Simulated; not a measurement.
# Ni4F12, r2SCAN: a self-consistent calculation at fixed positions

Program: an electronic-structure code (development build), plane waves with its own PAW datasets. The cell is a known structure type with other elements put in, at an estimated volume. It was generated, and needn't be a real material.

## Input

Lengths are in Å, energies in eV and positions fractional. Keys for the starting density, mixing and convergence are left out.

```yaml
crystal:
  lattice:
    - [0.0, 5.191091, 5.191091]
    - [5.191091, 0.0, 5.191091]
    - [5.191091, 5.191091, 0.0]
  atoms:
    - { symbol: Ni, position: [0.0, 0.0, 0.0] }
    - { symbol: Ni, position: [0.5, 0.0, 0.0] }
    - { symbol: Ni, position: [0.0, 0.0, 0.5] }
    - { symbol: Ni, position: [0.0, 0.5, 0.0] }
    - { symbol: F, position: [0.9396, 0.3104, 0.3104] }
    - { symbol: F, position: [0.0604, 0.6896, 0.0604] }
    - { symbol: F, position: [0.3104, 0.9396, 0.9396] }
    - { symbol: F, position: [0.6896, 0.0604, 0.6896] }
    - { symbol: F, position: [0.3104, 0.9396, 0.3104] }
    - { symbol: F, position: [0.0604, 0.0604, 0.6896] }
    - { symbol: F, position: [0.9396, 0.3104, 0.9396] }
    - { symbol: F, position: [0.6896, 0.6896, 0.0604] }
    - { symbol: F, position: [0.0604, 0.6896, 0.6896] }
    - { symbol: F, position: [0.3104, 0.3104, 0.9396] }
    - { symbol: F, position: [0.6896, 0.0604, 0.0604] }
    - { symbol: F, position: [0.9396, 0.9396, 0.3104] }
kpoints:
  mp_grid: { grid: [3, 3, 3], shift: [0.0, 0.0, 0.0] }
magnetization:
  spin_polarized: false
scf:
  occupations: { method: gaussian, width: 0.1584 }
  lower_state_search: "off"
hamiltonian:
  pseudopotentials: { kind: paw }
  xc: r2scan
basis:
  ecutwfc: 500
```

## Result

- Free energy: -33090.9979 eV per cell, -2068.1874 eV per atom (its zero depends on the PAW datasets)
- Energy extrapolated to zero smearing: -33090.9266 eV per cell
- Valence electrons: 156
- k-points at the start of the run: 4
- Spin: not polarised

Electrons near each atom are the smooth valence density's integral over a sphere (radii in Å: Ni 1.38, F 0.96). The spheres may overlap, only waves up to 11 Å⁻¹ are summed, and the values aren't ionic charges.

| Atom | Electrons |
|---|---|
| Ni 1 | 17.83 |
| Ni 2 | 17.83 |
| Ni 3 | 17.83 |
| Ni 4 | 17.83 |
| F 5 | 6.67 |
| F 6 | 6.67 |
| F 7 | 6.67 |
| F 8 | 6.67 |
| F 9 | 6.67 |
| F 10 | 6.67 |
| F 11 | 6.67 |
| F 12 | 6.67 |
| F 13 | 6.67 |
| F 14 | 6.67 |
| F 15 | 6.67 |
| F 16 | 6.67 |

Long-wave Fourier components of the smooth valence density, as its integral over the cell times exp(-iG·r), in electrons:

| h k l | d, Å | Re | Im |
|---|---|---|---|
| 0 0 1 | 5.994 | 54.5 | 0.00 |
| 0 1 0 | 5.994 | 54.5 | 0.00 |
| 1 0 0 | 5.994 | 54.5 | 0.00 |
| 1 1 1 | 5.994 | -54.5 | 0.00 |
| 0 1 -1 | 3.671 | -8.90 | 0.00 |
| 1 0 -1 | 3.671 | -8.90 | 0.00 |
| 1 1 2 | 3.671 | 8.90 | 0.00 |
| 1 2 1 | 3.671 | 8.90 | 0.00 |
| 1 -1 0 | 3.671 | -8.90 | 0.00 |
| 2 1 1 | 3.671 | 8.90 | 0.00 |
| 0 1 2 | 3.130 | 29.3 | 0.00 |
| 0 2 1 | 3.130 | 29.3 | 0.00 |
| 1 0 2 | 3.130 | 29.3 | 0.00 |
| 1 1 -1 | 3.130 | -29.3 | 0.00 |

This state isn't known to be the ground state.
